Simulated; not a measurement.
# Sc2Ca2Na2, r2SCAN: a self-consistent calculation at fixed positions

Program: an electronic-structure code (development build), plane waves with its own PAW datasets. The cell is a known structure type with other elements put in, at an estimated volume, with no exact symmetry. It was generated, and needn't be a real material.

## Input

Lengths are in Å, energies in eV and positions fractional. Keys for the starting density, mixing and convergence are left out.

```yaml
crystal:
  lattice:
    - [-0.02386119, 4.23101374, 0.0607592]
    - [4.16790493, -0.02386119, -0.00726296]
    - [2.0853646, 1.99195957, -8.04608683]
  atoms:
    - { symbol: Sc, position: [0.487068, 0.004506, 0.002639] }
    - { symbol: Sc, position: [0.990811, 0.448285, 0.011887] }
    - { symbol: Ca, position: [0.306368, 0.347162, 0.360627] }
    - { symbol: Ca, position: [0.668596, 0.63471, 0.65516] }
    - { symbol: Na, position: [0.120802, 0.15727, 0.74075] }
    - { symbol: Na, position: [0.893801, 0.876541, 0.260352] }
kpoints:
  mp_grid: { grid: [5, 5, 3], shift: [0.0, 0.5, 0.5] }
magnetization:
  spin_polarized: false
scf:
  occupations: { method: fermi_dirac }
  lower_state_search: "off"
hamiltonian:
  pseudopotentials: { kind: paw }
  xc: r2scan
basis:
  ecutwfc: 500
```

## Result

- Free energy: -10897.3955 eV per cell, -1816.2326 eV per atom (its zero depends on the PAW datasets)
- Energy extrapolated to zero smearing: -10897.2760 eV per cell
- Valence electrons: 60
- k-points at the start of the run: 38
- Spin: not polarised

Electrons near each atom are the smooth valence density's integral over a sphere (radii in Å: Sc 1.40, Ca 1.40, Na 1.40). The spheres may overlap, only waves up to 11 Å⁻¹ are summed, and the values aren't ionic charges.

| Atom | Electrons |
|---|---|
| Sc 1 | 9.59 |
| Sc 2 | 9.60 |
| Ca 3 | 8.46 |
| Ca 4 | 8.47 |
| Na 5 | 8.61 |
| Na 6 | 8.63 |

Long-wave Fourier components of the smooth valence density, as its integral over the cell times exp(-iG·r), in electrons:

| h k l | d, Å | Re | Im |
|---|---|---|---|
| 0 0 1 | 8.070 | 8.21 | -0.38 |
| 1 0 0 | 4.120 | 5.37 | -1.16 |
| 1 0 1 | 4.064 | 2.42 | -1.28 |
| 0 1 1 | 4.038 | 7.38 | -3.51 |
| 0 0 2 | 4.035 | -2.96 | -0.93 |
| 0 1 0 | 4.032 | 1.23 | -4.21 |
| 1 0 -1 | 3.372 | 2.10 | 2.13 |
| 0 1 2 | 3.300 | 1.31 | -0.94 |
| 0 1 -1 | 3.290 | 1.33 | -0.29 |
| 1 0 2 | 3.280 | 0.39 | -0.57 |
| 1 -1 0 | 2.986 | 11.6 | 1.94 |
| 1 1 1 | 2.952 | 11.7 | -3.12 |
| 1 -1 -1 | 2.821 | -18.2 | -0.11 |
| 1 1 0 | 2.788 | -16.1 | -3.04 |

This state isn't known to be the ground state.
